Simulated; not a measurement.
# K2Cu6S4, a composed functional: a self-consistent calculation at fixed positions

Program: an electronic-structure code (development build), plane waves with its own PAW datasets. The cell is a known structure type with other elements put in, then strained and with its atoms displaced. It was generated, and needn't be a real material.

## Input

Lengths are in Å, energies in eV and positions fractional. Keys for the starting density, mixing and convergence are left out.

```yaml
crystal:
  lattice:
    - [0.0336, 3.786957, -0.090384]
    - [6.992129, -1.830333, -0.033291]
    - [3.076495, 0.204542, -7.509854]
  atoms:
    - { symbol: K, position: [0.121895, 0.264778, 0.948489] }
    - { symbol: K, position: [0.922121, 0.72319, 0.031328] }
    - { symbol: Cu, position: [0.571584, 0.174905, 0.372569] }
    - { symbol: Cu, position: [0.434829, 0.815781, 0.650001] }
    - { symbol: Cu, position: [0.72829, 0.41079, 0.567581] }
    - { symbol: Cu, position: [0.28585, 0.633594, 0.440388] }
    - { symbol: Cu, position: [0.056467, 0.123877, 0.594661] }
    - { symbol: Cu, position: [0.952434, 0.867807, 0.398935] }
    - { symbol: S, position: [0.487013, 0.943281, 0.253616] }
    - { symbol: S, position: [0.5319, 0.040667, 0.764582] }
    - { symbol: S, position: [0.1632, 0.374669, 0.311271] }
    - { symbol: S, position: [0.775325, 0.612895, 0.689591] }
kpoints:
  mp_grid: { grid: [5, 3, 3], shift: [0.0, 0.0, 0.0] }
magnetization:
  spin_polarized: false
scf:
  occupations: { method: methfessel_paxton, width: 0.0204 }
  lower_state_search: "off"
hamiltonian:
  pseudopotentials: { kind: paw }
  xc: { exchange: rpbe, correlation: lda }
basis:
  ecutwfc: 420
```

## Result

- Free energy: -46789.9098 eV per cell, -3899.1591 eV per atom (its zero depends on the PAW datasets)
- Energy extrapolated to zero smearing: -46789.9098 eV per cell
- Valence electrons: 156
- k-points at the start of the run: 23
- Spin: not polarised

Electrons near each atom are the smooth valence density's integral over a sphere (radii in Å: K 1.40, Cu 1.40, S 1.32). The spheres may overlap, only waves up to 11 Å⁻¹ are summed, and the values aren't ionic charges.

| Atom | Electrons |
|---|---|
| K 1 | 7.87 |
| K 2 | 7.89 |
| Cu 3 | 19.00 |
| Cu 4 | 19.13 |
| Cu 5 | 19.02 |
| Cu 6 | 19.09 |
| Cu 7 | 18.95 |
| Cu 8 | 19.14 |
| S 9 | 5.86 |
| S 10 | 5.72 |
| S 11 | 5.56 |
| S 12 | 5.84 |

Long-wave Fourier components of the smooth valence density, as the integral over the cell of the density times exp(-iG·r), in electrons:

| h k l | d, Å | Re | Im |
|---|---|---|---|
| 0 0 1 | 7.469 | -74.3 | 2.83 |
| 0 1 0 | 6.456 | 13.3 | 5.00 |
| 0 1 1 | 6.228 | -4.42 | -4.31 |
| 0 1 -1 | 4.150 | -3.52 | -0.35 |
| 0 1 2 | 3.971 | -14.5 | 3.65 |
| 0 0 2 | 3.734 | 24.9 | 2.30 |
| 1 -1 0 | 3.632 | -10.4 | -1.61 |
| 1 0 0 | 3.629 | 0.35 | -0.46 |
| 0 2 1 | 3.500 | -4.21 | 5.55 |
| 1 0 1 | 3.483 | 5.76 | -3.86 |
| 1 -1 -1 | 3.352 | 19.5 | -0.63 |
| 0 2 0 | 3.228 | -20.1 | -2.88 |
| 1 -1 1 | 3.187 | 1.50 | 2.93 |
| 0 2 2 | 3.114 | 2.20 | -15.0 |

This state isn't known to be the ground state.
